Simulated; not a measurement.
# Be4F8, a composed functional: a self-consistent calculation at fixed positions

Program: an electronic-structure code (development build), plane waves with its own PAW datasets. The cell is a known structure type with other elements put in, then strained and with its atoms displaced. It was generated, and needn't be a real material.

## Input

Lengths are in Å, energies in eV and positions fractional. Keys for the starting density, mixing and convergence are left out.

```yaml
crystal:
  lattice:
    - [5.286198, 0.043802, 0.052426]
    - [0.026519, 3.165983, 0.034887]
    - [0.062284, 0.068458, 6.274324]
  atoms:
    - { symbol: Be, position: [0.271461, 0.302589, 0.088483] }
    - { symbol: Be, position: [0.233256, 0.751933, 0.599221] }
    - { symbol: Be, position: [0.780241, 0.211168, 0.393638] }
    - { symbol: Be, position: [0.740741, 0.708207, 0.903575] }
    - { symbol: F, position: [0.847176, 0.21631, 0.018452] }
    - { symbol: F, position: [0.628083, 0.719208, 0.554089] }
    - { symbol: F, position: [0.317745, 0.263179, 0.462787] }
    - { symbol: F, position: [0.164521, 0.750483, 0.91584] }
    - { symbol: F, position: [0.477729, 0.201965, 0.832988] }
    - { symbol: F, position: [0.010228, 0.77413, 0.362532] }
    - { symbol: F, position: [0.974157, 0.190754, 0.62298] }
    - { symbol: F, position: [0.552208, 0.838701, 0.134565] }
kpoints:
  mp_grid: { grid: [4, 6, 3], shift: [0.5, 0.5, 0.0] }
magnetization:
  spin_polarized: false
scf:
  occupations: { method: gaussian, width: 0.1416 }
  lower_state_search: "off"
hamiltonian:
  pseudopotentials: { kind: paw }
  xc: { exchange: r2scan, correlation: pbesol }
basis:
  ecutwfc: 500
```

## Result

- Free energy: -6870.2601 eV per cell, -572.5217 eV per atom (its zero depends on the PAW datasets)
- Energy extrapolated to zero smearing: -6870.2601 eV per cell
- Valence electrons: 64
- k-points at the start of the run: 36
- Spin: not polarised

Electrons near each atom are the smooth valence density's integral over a sphere (radii in Å: Be 1.31, F 0.96). The spheres may overlap, only waves up to 11 Å⁻¹ are summed, and the values aren't ionic charges.

| Atom | Electrons |
|---|---|
| Be 1 | 1.34 |
| Be 2 | 1.94 |
| Be 3 | 1.74 |
| Be 4 | 1.93 |
| F 5 | 6.80 |
| F 6 | 6.76 |
| F 7 | 6.80 |
| F 8 | 6.77 |
| F 9 | 6.78 |
| F 10 | 6.79 |
| F 11 | 6.82 |
| F 12 | 6.77 |

Long-wave Fourier components of the smooth valence density, as its integral over the cell times exp(-iG·r), in electrons:

| h k l | d, Å | Re | Im |
|---|---|---|---|
| 0 0 1 | 6.272 | -1.77 | 3.80 |
| 1 0 0 | 5.285 | 0.23 | 0.36 |
| 1 0 1 | 4.081 | -1.07 | 1.14 |
| 1 0 -1 | 4.003 | -4.64 | 3.24 |
| 0 1 0 | 3.165 | 7.16 | -0.21 |
| 0 0 2 | 3.136 | 14.2 | 1.91 |
| 0 1 1 | 2.851 | 11.8 | -0.15 |
| 0 1 -1 | 2.801 | -5.70 | 0.66 |
| 1 1 0 | 2.735 | -0.68 | 0.97 |
| 1 0 2 | 2.720 | 14.3 | 4.25 |
| 1 -1 0 | 2.696 | 0.81 | 2.15 |
| 1 0 -2 | 2.674 | -10.2 | -2.47 |
| 2 0 0 | 2.642 | 10.6 | -1.54 |
| 1 1 1 | 2.534 | 9.51 | 5.53 |

This state isn't known to be the ground state.
